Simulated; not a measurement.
# GdPd3B, r2SCAN: a self-consistent calculation at fixed positions

Program: an electronic-structure code (development build), plane waves with its own PAW datasets. The cell matches entry 1511166 of the Crystallography Open Database, at 1.025 times its volume per atom.

## Input

Lengths are in Å, energies in eV and positions fractional. Keys for the starting density, mixing and convergence are left out.

```yaml
crystal:
  lattice:
    - [4.17995, 0.0, 0.0]
    - [0.0, 4.17995, 0.0]
    - [0.0, 0.0, 4.17995]
  atoms:
    - { symbol: Gd, position: [0.0, 0.0, 0.0] }
    - { symbol: Pd, position: [0.0, 0.5, 0.5] }
    - { symbol: Pd, position: [0.5, 0.0, 0.5] }
    - { symbol: Pd, position: [0.5, 0.5, 0.0] }
    - { symbol: B, position: [0.5, 0.5, 0.5] }
kpoints:
  mp_grid: { grid: [4, 4, 4], shift: [0.5, 0.5, 0.5] }
magnetization:
  spin_polarized: false
scf:
  occupations: { method: fermi_dirac }
  lower_state_search: "off"
hamiltonian:
  pseudopotentials: { kind: paw }
  xc: r2scan
basis:
  ecutwfc: 500
```

## Result

- Free energy: -30453.9323 eV per cell, -6090.7865 eV per atom (its zero depends on the PAW datasets)
- Energy extrapolated to zero smearing: -30453.7312 eV per cell
- Valence electrons: 75
- k-points at the start of the run: 4
- Spin: not polarised

Electrons near each atom are the smooth valence density's integral over a sphere (radii in Å: Gd 1.40, Pd 1.40, B 1.15). The spheres may overlap, only waves up to 11 Å⁻¹ are summed, and the values aren't ionic charges.

| Atom | Electrons |
|---|---|
| Gd 1 | 15.92 |
| Pd 2 | 17.67 |
| Pd 3 | 17.67 |
| Pd 4 | 17.67 |
| B 5 | 3.35 |

Long-wave Fourier components of the smooth valence density, as its integral over the cell times exp(-iG·r), in electrons:

| h k l | d, Å | Re | Im |
|---|---|---|---|
| 0 0 1 | 4.180 | -3.05 | 0.00 |
| 0 1 0 | 4.180 | -3.05 | 0.00 |
| 1 0 0 | 4.180 | -3.05 | 0.00 |
| 0 1 1 | 2.956 | 0.14 | 0.00 |
| 0 1 -1 | 2.956 | 0.14 | 0.00 |
| 1 0 1 | 2.956 | 0.14 | 0.00 |
| 1 0 -1 | 2.956 | 0.14 | 0.00 |
| 1 1 0 | 2.956 | 0.14 | 0.00 |
| 1 -1 0 | 2.956 | 0.14 | 0.00 |
| 1 1 1 | 2.413 | 36.0 | 0.00 |
| 1 1 -1 | 2.413 | 36.0 | 0.00 |
| 1 -1 1 | 2.413 | 36.0 | 0.00 |
| 1 -1 -1 | 2.413 | 36.0 | 0.00 |
| 0 0 2 | 2.090 | 31.2 | 0.00 |

A later search on this cell and these settings reached a state 165 meV per atom lower, so the state above isn't the ground state.
